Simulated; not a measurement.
# Y2Sr6, PBE: a self-consistent calculation at fixed positions

Program: an electronic-structure code (development build), plane waves with its own PAW datasets. The cell is a known structure type with other elements put in, then strained and with its atoms displaced. It was generated, and needn't be a real material.

## Input

Lengths are in Å, energies in eV and positions fractional. Keys for the starting density, mixing and convergence are left out.

```yaml
crystal:
  lattice:
    - [5.958244, 0.057321, -0.008044]
    - [-2.92948, 5.032316, 0.033962]
    - [-0.014255, 0.061269, 10.722662]
  atoms:
    - { symbol: "Y", position: [0.319916, 0.686367, 0.257529] }
    - { symbol: "Y", position: [0.665135, 0.347408, 0.750873] }
    - { symbol: Sr, position: [0.004284, 0.989015, 0.237454] }
    - { symbol: Sr, position: [0.974302, 0.955775, 0.741698] }
    - { symbol: Sr, position: [0.326749, 0.679364, 0.583332] }
    - { symbol: Sr, position: [0.673669, 0.327118, 0.076884] }
    - { symbol: Sr, position: [0.343292, 0.666186, 0.922064] }
    - { symbol: Sr, position: [0.664804, 0.318881, 0.413416] }
kpoints:
  mp_grid: { grid: [4, 4, 2], shift: [0.0, 0.0, 0.5] }
magnetization:
  spin_polarized: false
scf:
  occupations: { method: fermi_dirac }
  lower_state_search: "off"
hamiltonian:
  pseudopotentials: { kind: paw }
  xc: pbe
basis:
  ecutwfc: 420
```

## Result

- Free energy: -28959.0609 eV per cell, -3619.8826 eV per atom (its zero depends on the PAW datasets)
- Energy extrapolated to zero smearing: -28958.8503 eV per cell
- Valence electrons: 82
- k-points at the start of the run: 16
- Spin: not polarised

Electrons near each atom are the smooth valence density's integral over a sphere (radii in Å: Y 1.40, Sr 1.40). The spheres may overlap, only waves up to 11 Å⁻¹ are summed, and the values aren't ionic charges.

| Atom | Electrons |
|---|---|
| Y 1 | 8.92 |
| Y 2 | 8.92 |
| Sr 3 | 8.09 |
| Sr 4 | 8.10 |
| Sr 5 | 8.07 |
| Sr 6 | 8.07 |
| Sr 7 | 8.06 |
| Sr 8 | 8.06 |

Long-wave Fourier components of the smooth valence density, as its integral over the cell times exp(-iG·r), in electrons:

| h k l | d, Å | Re | Im |
|---|---|---|---|
| 0 0 1 | 10.722 | 0.24 | -0.08 |
| 0 0 2 | 5.361 | -15.9 | -0.85 |
| 1 0 0 | 5.178 | -7.58 | 0.83 |
| 1 -1 0 | 5.091 | -10.1 | -2.57 |
| 0 1 0 | 5.060 | -6.71 | 3.17 |
| 1 0 1 | 4.669 | -3.38 | 0.03 |
| 1 0 -1 | 4.657 | 3.19 | 1.65 |
| 1 -1 -1 | 4.614 | -0.53 | -2.10 |
| 0 1 1 | 4.597 | -0.51 | -2.39 |
| 1 -1 1 | 4.584 | 2.79 | 2.50 |
| 0 1 -1 | 4.556 | -0.57 | 1.19 |
| 1 0 2 | 3.731 | -11.2 | -3.03 |
| 1 0 -2 | 3.718 | -11.0 | 1.94 |
| 1 -1 -2 | 3.707 | -10.1 | 3.75 |

This state isn't known to be the ground state.
